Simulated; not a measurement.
# Se4Cr2K2S, PBE: a self-consistent calculation at fixed positions

Program: an electronic-structure code (development build), plane waves with its own PAW datasets. The cell is a crystal's, with a point defect. It was generated, and needn't be a real material.

## Input

Lengths are in Å, energies in eV and positions fractional. Keys for the starting density, mixing and convergence are left out.

```yaml
crystal:
  lattice:
    - [3.251375, 6.188482, -0.155369]
    - [3.404079, -2.151, 0.098519]
    - [-1.237225, 2.353751, -7.715968]
  atoms:
    - { symbol: Se, position: [0.391782, 0.320563, 0.174005] }
    - { symbol: Se, position: [0.868932, 0.814219, 0.179968] }
    - { symbol: Se, position: [0.132733, 0.121987, 0.820318] }
    - { symbol: Se, position: [0.625739, 0.67058, 0.831563] }
    - { symbol: Cr, position: [0.249205, 0.72042, 0.98604] }
    - { symbol: Cr, position: [0.77334, 0.258002, 0.023437] }
    - { symbol: K, position: [0.989199, 0.506114, 0.498569] }
    - { symbol: K, position: [0.488867, 0.981888, 0.482666] }
    - { symbol: S, position: [0.822534, 0.145723, 0.717665] }
kpoints:
  mp_grid: { grid: [3, 5, 3], shift: [0.5, 0.0, 0.0] }
magnetization:
  spin_polarized: false
scf:
  occupations: { method: fermi_dirac }
  lower_state_search: "off"
hamiltonian:
  pseudopotentials: { kind: paw }
  xc: pbe
basis:
  ecutwfc: 420
```

## Result

- Free energy: -32610.6460 eV per cell, -3623.4051 eV per atom (its zero depends on the PAW datasets)
- Energy extrapolated to zero smearing: -32610.4361 eV per cell
- Valence electrons: 116
- k-points at the start of the run: 23
- Spin: not polarised

Electrons near each atom are the smooth valence density's integral over a sphere (radii in Å: Se 1.40, Cr 1.40, K 1.40, S 1.32). The spheres may overlap, only waves up to 11 Å⁻¹ are summed, and the values aren't ionic charges.

| Atom | Electrons |
|---|---|
| Se 1 | 14.93 |
| Se 2 | 15.07 |
| Se 3 | 15.04 |
| Se 4 | 14.98 |
| Cr 5 | 12.98 |
| Cr 6 | 13.30 |
| K 7 | 7.93 |
| K 8 | 7.87 |
| S 9 | 5.47 |

Long-wave Fourier components of the smooth valence density, as its integral over the cell times exp(-iG·r), in electrons:

| h k l | d, Å | Re | Im |
|---|---|---|---|
| 0 0 1 | 7.629 | 35.9 | 3.11 |
| 1 0 0 | 6.841 | 2.28 | 5.51 |
| 1 0 1 | 5.659 | 0.36 | 3.22 |
| 1 0 -1 | 4.669 | -1.45 | -3.54 |
| 0 1 -1 | 3.924 | -1.49 | -3.83 |
| 0 1 0 | 3.835 | 2.24 | 0.37 |
| 0 0 2 | 3.814 | -0.27 | -0.89 |
| 1 0 2 | 3.640 | 6.21 | -4.97 |
| 1 -1 1 | 3.591 | -1.27 | 0.46 |
| 2 0 0 | 3.421 | -10.3 | 6.81 |
| 1 -1 0 | 3.372 | 12.1 | -1.30 |
| 2 0 1 | 3.371 | 9.61 | -4.21 |
| 1 1 0 | 3.319 | 0.43 | -1.38 |
| 1 1 -1 | 3.244 | -13.8 | -6.10 |

This state isn't known to be the ground state.
